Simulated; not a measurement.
# SiAg, a composed functional: a self-consistent calculation at fixed positions

Program: an electronic-structure code (development build), plane waves with its own PAW datasets. The cell is a known structure type with other elements put in, at an estimated volume. It was generated, and needn't be a real material.

## Input

Lengths are in Å, energies in eV and positions fractional. Keys for the starting density, mixing and convergence are left out.

```yaml
crystal:
  lattice:
    - [3.093546, 0.0, 0.0]
    - [0.0, 3.093546, 0.0]
    - [0.0, 0.0, 3.093546]
  atoms:
    - { symbol: Si, position: [0.5, 0.5, 0.5] }
    - { symbol: Ag, position: [0.0, 0.0, 0.0] }
kpoints:
  mp_grid: { grid: [6, 6, 6], shift: [0.5, 0.5, 0.5] }
magnetization:
  spin_polarized: false
scf:
  occupations: { method: cold, width: 0.0403 }
  lower_state_search: "off"
hamiltonian:
  pseudopotentials: { kind: paw }
  xc: { exchange: r2scan, correlation: pbesol }
basis:
  ecutwfc: 500
```

## Result

- Free energy: -8252.0012 eV per cell, -4126.0006 eV per atom (its zero depends on the PAW datasets)
- Energy extrapolated to zero smearing: -8252.0010 eV per cell
- Valence electrons: 23
- k-points at the start of the run: 10
- Spin: not polarised

Electrons near each atom are the smooth valence density's integral over a sphere (radii in Å: Si 1.40, Ag 1.40). The spheres may overlap, only waves up to 11 Å⁻¹ are summed, and the values aren't ionic charges.

| Atom | Electrons |
|---|---|
| Si 1 | 3.38 |
| Ag 2 | 18.34 |

Long-wave Fourier components of the smooth valence density, as its integral over the cell times exp(-iG·r), in electrons:

| h k l | d, Å | Re | Im |
|---|---|---|---|
| 0 0 1 | 3.094 | 11.7 | 0.00 |
| 0 1 0 | 3.094 | 11.7 | 0.00 |
| 1 0 0 | 3.094 | 11.7 | 0.00 |
| 0 1 1 | 2.188 | 9.55 | 0.00 |
| 0 1 -1 | 2.188 | 9.55 | 0.00 |
| 1 0 1 | 2.188 | 9.55 | 0.00 |
| 1 0 -1 | 2.188 | 9.55 | 0.00 |
| 1 1 0 | 2.188 | 9.55 | 0.00 |
| 1 -1 0 | 2.188 | 9.55 | 0.00 |
| 1 1 1 | 1.786 | 7.17 | 0.00 |
| 1 1 -1 | 1.786 | 7.17 | 0.00 |
| 1 -1 1 | 1.786 | 7.17 | 0.00 |
| 1 -1 -1 | 1.786 | 7.17 | 0.00 |
| 0 0 2 | 1.547 | 5.19 | 0.00 |

This state isn't known to be the ground state.
